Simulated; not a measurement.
# Ca2Ir2O6, a composed functional: a self-consistent calculation at fixed positions

Program: an electronic-structure code (development build), plane waves with its own PAW datasets. The cell is strained, with displaced atoms. It was generated, and needn't be a real material.

## Input

Lengths are in Å, energies in eV and positions fractional. Keys for the starting density, mixing and convergence are left out.

```yaml
crystal:
  lattice:
    - [3.145614, -0.000607, -0.01335]
    - [1.573764, -5.002483, -0.006147]
    - [0.031067, 0.00078, -7.340457]
  atoms:
    - { symbol: Ca, position: [0.258354, 0.508974, 0.747668] }
    - { symbol: Ca, position: [0.744888, 0.50202, 0.269671] }
    - { symbol: Ir, position: [0.977796, 0.030706, 0.987196] }
    - { symbol: Ir, position: [0.065328, 0.99766, 0.506818] }
    - { symbol: O, position: [0.899736, 0.136885, 0.76905] }
    - { symbol: O, position: [0.079615, 0.822361, 0.24695] }
    - { symbol: O, position: [0.575326, 0.737624, 0.96707] }
    - { symbol: O, position: [0.391916, 0.292571, 0.444297] }
    - { symbol: O, position: [0.37294, 0.257958, 0.061673] }
    - { symbol: O, position: [0.654523, 0.772638, 0.538293] }
kpoints:
  mp_grid: { grid: [4, 2, 2], shift: [0, 0, 0] }
magnetization:
  spin_polarized: false
scf:
  occupations: { method: fermi_dirac }
hamiltonian:
  pseudopotentials: { kind: paw }
  xc: { exchange: pbe, correlation: pbe, exx: { coeff: 0.255 } }
total_charge: -2
basis:
  ecutwfc: 420
```

## Result

The hybrid ran on the mesh above. Its free energy and density were then corrected to a 6×4×3 mesh, by adding the change that a PBE run showed between the two meshes.

- Free energy: -30881.4916 eV per cell, -3088.1492 eV per atom (its zero depends on the PAW datasets)
- Valence electrons: 92
- k-points at the start of the run: 12
- Spin: not polarised

Electrons near each atom are the smooth valence density's integral over a sphere (radii in Å: Ca 1.40, Ir 1.40, O 0.95). The spheres may overlap, only waves up to 11 Å⁻¹ are summed, and the values aren't ionic charges.

| Atom | Electrons |
|---|---|
| Ca 1 | 8.64 |
| Ca 2 | 8.88 |
| Ir 3 | 17.13 |
| Ir 4 | 16.54 |
| O 5 | 6.09 |
| O 6 | 5.78 |
| O 7 | 5.74 |
| O 8 | 5.77 |
| O 9 | 5.81 |
| O 10 | 5.89 |

Long-wave Fourier components of the smooth valence density, as its integral over the cell times exp(-iG·r), in electrons:

| h k l | d, Å | Re | Im |
|---|---|---|---|
| 0 0 1 | 7.340 | -0.44 | 0.18 |
| 0 1 0 | 5.002 | 16.3 | -0.94 |
| 0 1 -1 | 4.134 | -1.46 | -6.20 |
| 0 1 1 | 4.133 | 3.67 | 0.34 |
| 0 0 2 | 3.670 | 16.6 | 2.70 |
| 1 1 0 | 3.001 | 17.2 | -1.53 |
| 1 0 0 | 3.000 | 12.8 | -2.36 |
| 0 1 -2 | 2.959 | 23.2 | -0.33 |
| 0 1 2 | 2.959 | 25.5 | -2.32 |
| 1 1 1 | 2.786 | -0.73 | 3.40 |
| 1 0 1 | 2.785 | 2.74 | 4.39 |
| 1 1 -1 | 2.770 | 5.20 | -1.97 |
| 1 0 -1 | 2.769 | -2.48 | 1.22 |
| 0 2 0 | 2.501 | 6.96 | -1.36 |

This state isn't known to be the ground state.
